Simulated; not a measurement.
# Fe4K4Na4, PBE: a self-consistent calculation at fixed positions

Program: an electronic-structure code (development build), plane waves with its own PAW datasets. The cell is a known structure type with other elements put in, then strained and with its atoms displaced. It was generated, and needn't be a real material.

## Input

Lengths are in Å, energies in eV and positions fractional. Keys for the starting density, mixing and convergence are left out.

```yaml
crystal:
  lattice:
    - [7.674411, -0.043904, 0.153092]
    - [-0.026453, 4.616942, 0.063062]
    - [0.166459, 0.113804, 8.298903]
  atoms:
    - { symbol: Fe, position: [0.294656, 0.242921, 0.897935] }
    - { symbol: Fe, position: [0.197625, 0.760326, 0.393233] }
    - { symbol: Fe, position: [0.78316, 0.223459, 0.607501] }
    - { symbol: Fe, position: [0.701609, 0.75899, 0.10257] }
    - { symbol: K, position: [0.014824, 0.253351, 0.181289] }
    - { symbol: K, position: [0.487854, 0.776213, 0.683496] }
    - { symbol: K, position: [0.51437, 0.264771, 0.324796] }
    - { symbol: K, position: [0.985933, 0.731448, 0.800328] }
    - { symbol: Na, position: [0.158721, 0.254497, 0.582554] }
    - { symbol: Na, position: [0.353632, 0.781069, 0.079498] }
    - { symbol: Na, position: [0.636458, 0.25655, 0.931369] }
    - { symbol: Na, position: [0.850232, 0.748555, 0.430248] }
kpoints:
  mp_grid: { grid: [3, 4, 2], shift: [0.5, 0.0, 0.5] }
magnetization:
  spin_polarized: false
scf:
  occupations: { method: fermi_dirac }
  lower_state_search: "off"
hamiltonian:
  pseudopotentials: { kind: paw }
  xc: pbe
basis:
  ecutwfc: 420
```

## Result

- Free energy: -29999.7347 eV per cell, -2499.9779 eV per atom (its zero depends on the PAW datasets)
- Energy extrapolated to zero smearing: -29998.9440 eV per cell
- Valence electrons: 136
- k-points at the start of the run: 12
- Spin: not polarised

Electrons near each atom are the smooth valence density's integral over a sphere (radii in Å: Fe 1.40, K 1.40, Na 1.40). The spheres may overlap, only waves up to 11 Å⁻¹ are summed, and the values aren't ionic charges.

| Atom | Electrons |
|---|---|
| Fe 1 | 15.22 |
| Fe 2 | 15.21 |
| Fe 3 | 15.21 |
| Fe 4 | 15.20 |
| K 5 | 7.91 |
| K 6 | 7.92 |
| K 7 | 7.91 |
| K 8 | 7.91 |
| Na 9 | 8.44 |
| Na 10 | 8.49 |
| Na 11 | 8.49 |
| Na 12 | 8.47 |

Long-wave Fourier components of the smooth valence density, as its integral over the cell times exp(-iG·r), in electrons:

| h k l | d, Å | Re | Im |
|---|---|---|---|
| 0 0 1 | 8.292 | -0.38 | 0.63 |
| 1 0 0 | 7.669 | -1.80 | -0.14 |
| 1 0 1 | 5.747 | -18.7 | -1.11 |
| 1 0 -1 | 5.521 | -17.9 | -0.29 |
| 0 1 0 | 4.615 | 5.03 | -0.10 |
| 0 0 2 | 4.146 | 13.6 | -1.99 |
| 0 1 1 | 4.081 | 22.2 | -0.44 |
| 0 1 -1 | 3.986 | -23.1 | -1.90 |
| 1 -1 0 | 3.976 | -0.80 | -1.99 |
| 1 1 0 | 3.933 | -2.69 | 2.08 |
| 2 0 0 | 3.835 | -27.8 | -3.29 |
| 1 0 2 | 3.710 | 24.8 | 1.23 |
| 1 1 1 | 3.616 | -22.4 | -6.46 |
| 1 -1 -1 | 3.590 | 17.8 | 0.59 |

This state isn't known to be the ground state.
